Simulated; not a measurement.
# Cs2N2O6, a composed functional: a self-consistent calculation at fixed positions

Program: an electronic-structure code (development build), plane waves with its own PAW datasets. The cell is strained, with displaced atoms. It was generated, and needn't be a real material.

## Input

Lengths are in Å, energies in eV and positions fractional. Keys for the starting density, mixing and convergence are left out.

```yaml
crystal:
  lattice:
    - [5.671654, -0.033371, 0.001158]
    - [-0.029403, 5.004715, 0.107908]
    - [0.000988, 0.104446, 4.994819]
  atoms:
    - { symbol: Cs, position: [0.008388, 0.502916, 0.598342] }
    - { symbol: Cs, position: [0.490886, 0.994875, 0.402428] }
    - { symbol: "N", position: [0.996016, 0.002361, 0.004401] }
    - { symbol: "N", position: [0.490926, 0.511347, 0.00733] }
    - { symbol: O, position: [0.18057, 0.005456, 0.884418] }
    - { symbol: O, position: [0.81986, 0.993932, 0.895445] }
    - { symbol: O, position: [0.67282, 0.478447, 0.126224] }
    - { symbol: O, position: [0.32096, 0.501174, 0.13853] }
    - { symbol: O, position: [0.974349, 0.989001, 0.246812] }
    - { symbol: O, position: [0.507405, 0.496207, 0.733696] }
kpoints:
  mp_grid: { grid: [3, 4, 4], shift: [0.0, 0.0, 0.5] }
magnetization:
  spin_polarized: false
scf:
  occupations: { method: fermi_dirac, width: 0.0333 }
  lower_state_search: "off"
hamiltonian:
  pseudopotentials: { kind: paw }
  xc: { exchange: { pbe: 0.2, rpbe: 0.8 }, correlation: pbe }
basis:
  ecutwfc: 420
```

## Result

- Free energy: -15532.3452 eV per cell, -1553.2345 eV per atom (its zero depends on the PAW datasets)
- Energy extrapolated to zero smearing: -15532.3452 eV per cell
- Valence electrons: 64
- k-points at the start of the run: 24
- Spin: not polarised

Electrons near each atom are the smooth valence density's integral over a sphere (radii in Å: Cs 1.40, N 1.02, O 0.95). The spheres may overlap, only waves up to 11 Å⁻¹ are summed, and the values aren't ionic charges.

| Atom | Electrons |
|---|---|
| Cs 1 | 6.77 |
| Cs 2 | 6.77 |
| N 3 | 7.60 |
| N 4 | 6.98 |
| O 5 | 6.13 |
| O 6 | 6.31 |
| O 7 | 6.13 |
| O 8 | 6.21 |
| O 9 | 6.13 |
| O 10 | 5.79 |

Long-wave Fourier components of the smooth valence density, as the integral over the cell of the density times exp(-iG·r), in electrons:

| h k l | d, Å | Re | Im |
|---|---|---|---|
| 1 0 0 | 5.671 | -0.35 | 0.23 |
| 0 1 0 | 5.001 | 0.08 | 0.10 |
| 0 0 1 | 4.991 | 13.5 | -1.34 |
| 1 -1 0 | 3.773 | 16.4 | 0.51 |
| 1 0 1 | 3.748 | 1.36 | 1.85 |
| 1 0 -1 | 3.745 | 0.33 | -0.46 |
| 1 1 0 | 3.729 | 17.0 | 1.33 |
| 0 1 1 | 3.610 | 1.65 | -1.50 |
| 0 1 -1 | 3.460 | 1.49 | 0.50 |
| 1 -1 -1 | 3.057 | 15.0 | 0.50 |
| 1 1 1 | 3.035 | 17.7 | -0.97 |
| 1 -1 1 | 2.965 | 16.3 | 0.14 |
| 1 1 -1 | 2.942 | 14.1 | 1.51 |
| 2 0 0 | 2.836 | 8.24 | 1.22 |

This state isn't known to be the ground state.
